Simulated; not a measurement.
# MnN2O6, a composed functional: a self-consistent calculation at fixed positions

Program: an electronic-structure code (development build), plane waves with its own PAW datasets. The cell is a known structure type with other elements put in, then strained and with its atoms displaced. It was generated, and needn't be a real material.

## Input

Lengths are in Å, energies in eV and positions fractional. Keys for the starting density, mixing and convergence are left out.

```yaml
crystal:
  lattice:
    - [-0.131754, 3.253775, 0.047139]
    - [4.440256, -1.799995, -0.024721]
    - [2.453488, -0.180266, -5.729888]
  atoms:
    - { symbol: Mn, position: [0.959941, 0.006711, 0.99658] }
    - { symbol: "N", position: [0.78306, 0.674664, 0.594024] }
    - { symbol: "N", position: [0.209113, 0.395288, 0.364353] }
    - { symbol: O, position: [0.629158, 0.316564, 0.860451] }
    - { symbol: O, position: [0.278284, 0.637906, 0.110358] }
    - { symbol: O, position: [0.990114, 0.91886, 0.726708] }
    - { symbol: O, position: [0.009905, 0.052933, 0.312333] }
    - { symbol: O, position: [0.73707, 0.39923, 0.451779] }
    - { symbol: O, position: [0.239101, 0.573505, 0.56088] }
kpoints:
  mp_grid: { grid: [6, 5, 3], shift: [0.0, 0.0, 0.5] }
magnetization:
  spin_polarized: false
scf:
  occupations: { method: fermi_dirac }
  lower_state_search: "off"
hamiltonian:
  pseudopotentials: { kind: paw }
  xc: { exchange: { rpbe: 0.18, pbe: 0.82 }, correlation: pbesol }
basis:
  ecutwfc: 420
```

## Result

- Free energy: -8064.5064 eV per cell, -896.0563 eV per atom (its zero depends on the PAW datasets)
- Energy extrapolated to zero smearing: -8064.3786 eV per cell
- Valence electrons: 61
- k-points at the start of the run: 46
- Spin: not polarised

Electrons near each atom are the smooth valence density's integral over a sphere (radii in Å: Mn 1.40, N 1.02, O 0.95). The spheres may overlap, only waves up to 11 Å⁻¹ are summed, and the values aren't ionic charges.

| Atom | Electrons |
|---|---|
| Mn 1 | 14.57 |
| N 2 | 4.62 |
| N 3 | 4.78 |
| O 4 | 5.47 |
| O 5 | 5.57 |
| O 6 | 5.54 |
| O 7 | 5.49 |
| O 8 | 5.52 |
| O 9 | 5.55 |

Long-wave Fourier components of the smooth valence density, as its integral over the cell times exp(-iG·r), in electrons:

| h k l | d, Å | Re | Im |
|---|---|---|---|
| 0 0 1 | 5.727 | 1.41 | 0.97 |
| 0 1 1 | 4.136 | 13.7 | 0.79 |
| 0 1 0 | 4.015 | 2.65 | -0.20 |
| 1 -1 0 | 3.076 | 12.7 | 2.48 |
| 1 0 0 | 2.946 | 15.8 | 1.45 |
| 0 1 2 | 2.938 | 13.1 | 3.26 |
| 1 -1 -1 | 2.936 | -2.74 | 1.64 |
| 0 0 2 | 2.864 | 10.1 | 1.90 |
| 0 1 -1 | 2.811 | 15.9 | -1.69 |
| 1 0 1 | 2.754 | -2.12 | -0.46 |
| 1 -1 1 | 2.529 | 13.0 | 3.22 |
| 1 0 -1 | 2.503 | 9.48 | 1.81 |
| 1 -1 -2 | 2.311 | -4.52 | 1.09 |
| 1 -2 -1 | 2.256 | 3.60 | 3.95 |

This state isn't known to be the ground state.
